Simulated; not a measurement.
# NbSi6, a composed functional: a self-consistent calculation at fixed positions

Program: an electronic-structure code (development build), plane waves with its own PAW datasets. The cell is a known structure type with other elements put in, at an estimated volume. It was generated, and needn't be a real material.

## Input

Lengths are in Å, energies in eV and positions fractional. Keys for the starting density, mixing and convergence are left out.

```yaml
crystal:
  lattice:
    - [4.814559, 0.0, 0.0]
    - [0.0, 4.814559, 0.0]
    - [0.0, 0.0, 4.814559]
  atoms:
    - { symbol: Nb, position: [0.0, 0.0, 0.0] }
    - { symbol: Si, position: [0.5, 0.5, 0.207] }
    - { symbol: Si, position: [0.5, 0.5, 0.793] }
    - { symbol: Si, position: [0.207, 0.5, 0.5] }
    - { symbol: Si, position: [0.793, 0.5, 0.5] }
    - { symbol: Si, position: [0.5, 0.207, 0.5] }
    - { symbol: Si, position: [0.5, 0.793, 0.5] }
kpoints:
  mp_grid: { grid: [2, 2, 2], shift: [0, 0, 0] }
magnetization:
  spin_polarized: false
scf:
  occupations: { method: fermi_dirac }
hamiltonian:
  pseudopotentials: { kind: paw }
  xc: { preset: r2scan0, exx: 0.068 }
basis:
  ecutwfc: 500
```

## Result

The hybrid ran on the mesh above. Its free energy and density were then corrected to a 4×4×4 mesh, by adding the change that an r2SCAN run showed between the two meshes.

- Free energy: -8373.6563 eV per cell, -1196.2366 eV per atom (its zero depends on the PAW datasets)
- Valence electrons: 37
- k-points at the start of the run: 4
- Spin: not polarised

Electrons near each atom are the smooth valence density's integral over a sphere (radii in Å: Nb 1.40, Si 1.40). The spheres may overlap, only waves up to 11 Å⁻¹ are summed, and the values aren't ionic charges.

| Atom | Electrons |
|---|---|
| Nb 1 | 10.83 |
| Si 2 | 5.25 |
| Si 3 | 5.25 |
| Si 4 | 5.25 |
| Si 5 | 5.25 |
| Si 6 | 5.25 |
| Si 7 | 5.25 |

Long-wave Fourier components of the smooth valence density, as its integral over the cell times exp(-iG·r), in electrons:

| h k l | d, Å | Re | Im |
|---|---|---|---|
| 0 0 1 | 4.815 | 1.01 | 0.00 |
| 0 1 0 | 4.815 | 1.01 | 0.00 |
| 1 0 0 | 4.815 | 1.01 | 0.00 |
| 0 1 1 | 3.404 | 9.16 | 0.00 |
| 0 1 -1 | 3.404 | 9.16 | 0.00 |
| 1 0 1 | 3.404 | 9.16 | 0.00 |
| 1 0 -1 | 3.404 | 9.16 | 0.00 |
| 1 1 0 | 3.404 | 9.16 | 0.00 |
| 1 -1 0 | 3.404 | 9.16 | 0.00 |
| 1 1 1 | 2.780 | 7.32 | 0.00 |
| 1 1 -1 | 2.780 | 7.32 | 0.00 |
| 1 -1 1 | 2.780 | 7.32 | 0.00 |
| 1 -1 -1 | 2.780 | 7.32 | 0.00 |
| 0 0 2 | 2.407 | 6.40 | 0.00 |

This state isn't known to be the ground state.
